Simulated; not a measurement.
# Ba2F2Zn2Sb2, PBE0: a self-consistent calculation at fixed positions

Program: an electronic-structure code (development build), plane waves with its own PAW datasets. The cell matches entry 7203813 of the Crystallography Open Database, at 1.040 times its volume per atom.

## Input

Lengths are in Å, energies in eV and positions fractional. Keys for the starting density, mixing and convergence are left out.

```yaml
crystal:
  lattice:
    - [4.49694, 0.0, 0.0]
    - [0.0, 4.49694, 0.0]
    - [0.0, 0.0, 9.907999]
  atoms:
    - { symbol: Ba, position: [0.75, 0.75, 0.35079] }
    - { symbol: Ba, position: [0.25, 0.25, 0.64921] }
    - { symbol: F, position: [0.25, 0.75, 0.5] }
    - { symbol: F, position: [0.75, 0.25, 0.5] }
    - { symbol: Zn, position: [0.25, 0.75, 0.0] }
    - { symbol: Zn, position: [0.75, 0.25, 0.0] }
    - { symbol: Sb, position: [0.25, 0.25, 0.16604] }
    - { symbol: Sb, position: [0.75, 0.75, 0.83396] }
kpoints:
  mp_grid: { grid: [3, 3, 1], shift: [0, 0, 0] }
magnetization:
  spin_polarized: false
scf:
  occupations: { method: methfessel_paxton, width: 0.0163 }
hamiltonian:
  pseudopotentials: { kind: paw }
  xc: pbe0
basis:
  ecutwfc: 420
```

## Result

The hybrid ran on the mesh above. Its free energy and density were then corrected to a 4×4×2 mesh, by adding the change that a PBE run showed between the two meshes.

- Free energy: -33146.5087 eV per cell, -4143.3136 eV per atom (its zero depends on the PAW datasets)
- Valence electrons: 88
- k-points at the start of the run: 3
- Spin: not polarised

Electrons near each atom are the smooth valence density's integral over a sphere (radii in Å: Ba 1.40, F 0.96, Zn 1.40, Sb 1.40). The spheres may overlap, only waves up to 11 Å⁻¹ are summed, and the values aren't ionic charges.

| Atom | Electrons |
|---|---|
| Ba 1 | 7.33 |
| Ba 2 | 7.33 |
| F 3 | 6.73 |
| F 4 | 6.73 |
| Zn 5 | 11.11 |
| Zn 6 | 11.11 |
| Sb 7 | 13.20 |
| Sb 8 | 13.20 |

Long-wave Fourier components of the smooth valence density, as its integral over the cell times exp(-iG·r), in electrons:

| h k l | d, Å | Re | Im |
|---|---|---|---|
| 0 0 1 | 9.908 | 13.1 | 0.00 |
| 0 0 2 | 4.954 | 17.8 | 0.00 |
| 0 1 1 | 4.095 | -10.7 | 0.00 |
| 0 1 -1 | 4.095 | 10.7 | 0.00 |
| 1 0 1 | 4.095 | -10.7 | 0.00 |
| 1 0 -1 | 4.095 | 10.7 | 0.00 |
| 0 1 2 | 3.330 | -24.6 | 0.00 |
| 0 1 -2 | 3.330 | 24.6 | 0.00 |
| 1 0 2 | 3.330 | -24.6 | 0.00 |
| 1 0 -2 | 3.330 | 24.6 | 0.00 |
| 0 0 3 | 3.303 | -5.53 | 0.00 |
| 1 1 0 | 3.180 | 2.63 | 0.00 |
| 1 -1 0 | 3.180 | -2.63 | 0.00 |
| 1 1 1 | 3.028 | 0.89 | 0.00 |

This state isn't known to be the ground state.
